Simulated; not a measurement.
# Al, a composed functional: a self-consistent calculation at fixed positions

Program: an electronic-structure code (development build), plane waves with its own PAW datasets. The system is an isolated atom, molecule or cluster in a periodic box.

## Input

Lengths are in Å, energies in eV and positions fractional. Keys for the starting density, mixing and convergence are left out.

```yaml
crystal:
  lattice:
    - [11.647011, 0.0, 0.0]
    - [0.0, 11.516969, 0.0]
    - [0.0, 0.0, 10.985194]
  atoms:
    - { symbol: Al, position: [0.5, 0.5, 0.5], spin: 1.0 }
kpoints:
  mp_grid: { grid: [1, 1, 1], shift: [0.0, 0.0, 0.0] }
magnetization:
  spin_polarized: true
scf:
  occupations: { method: fermi_dirac }
hamiltonian:
  pseudopotentials: { kind: paw }
  xc: { exchange: r2scan, correlation: pbe }
basis:
  ecutwfc: 500
```

## Result

- Free energy: -536.6852 eV per cell, -536.6852 eV per atom (its zero depends on the PAW datasets)
- Energy extrapolated to zero smearing: -536.6792 eV per cell
- Valence electrons: 3
- k-points at the start of the run: 1 (the crystal's symmetry wasn't imposed)
- Spin: collinear
- Total spin moment of the cell: about 1.0 μB

Electrons near each atom are the smooth valence density's integral over a sphere (radii in Å: Al 1.40). The spheres may overlap, only waves up to 11 Å⁻¹ are summed, and the values aren't ionic charges. The spin moments are the program's own, from other spheres that don't overlap.

| Atom | Electrons | Spin moment, μB |
|---|---|---|
| Al 1 | 1.52 | 1.00 |

Long-wave Fourier components of the smooth valence density, as its integral over the cell times exp(-iG·r), in electrons:

| h k l | d, Å | Re | Im |
|---|---|---|---|
| 1 0 0 | 11.647 | -2.63 | 0.00 |
| 0 1 0 | 11.517 | -2.63 | 0.00 |
| 0 0 1 | 10.985 | -2.62 | 0.00 |
| 1 1 0 | 8.189 | 2.19 | 0.00 |
| 1 -1 0 | 8.189 | 2.43 | 0.00 |
| 1 0 1 | 7.991 | 2.18 | 0.00 |
| 1 0 -1 | 7.991 | 2.41 | 0.00 |
| 0 1 1 | 7.949 | 2.19 | 0.00 |
| 0 1 -1 | 7.949 | 2.40 | 0.00 |
| 1 1 1 | 6.566 | -1.72 | 0.00 |
| 1 1 -1 | 6.566 | -2.10 | 0.00 |
| 1 -1 1 | 6.566 | -2.12 | 0.00 |
| 1 -1 -1 | 6.566 | -2.13 | 0.00 |
| 2 0 0 | 5.824 | 1.78 | 0.00 |

This state isn't known to be the ground state.
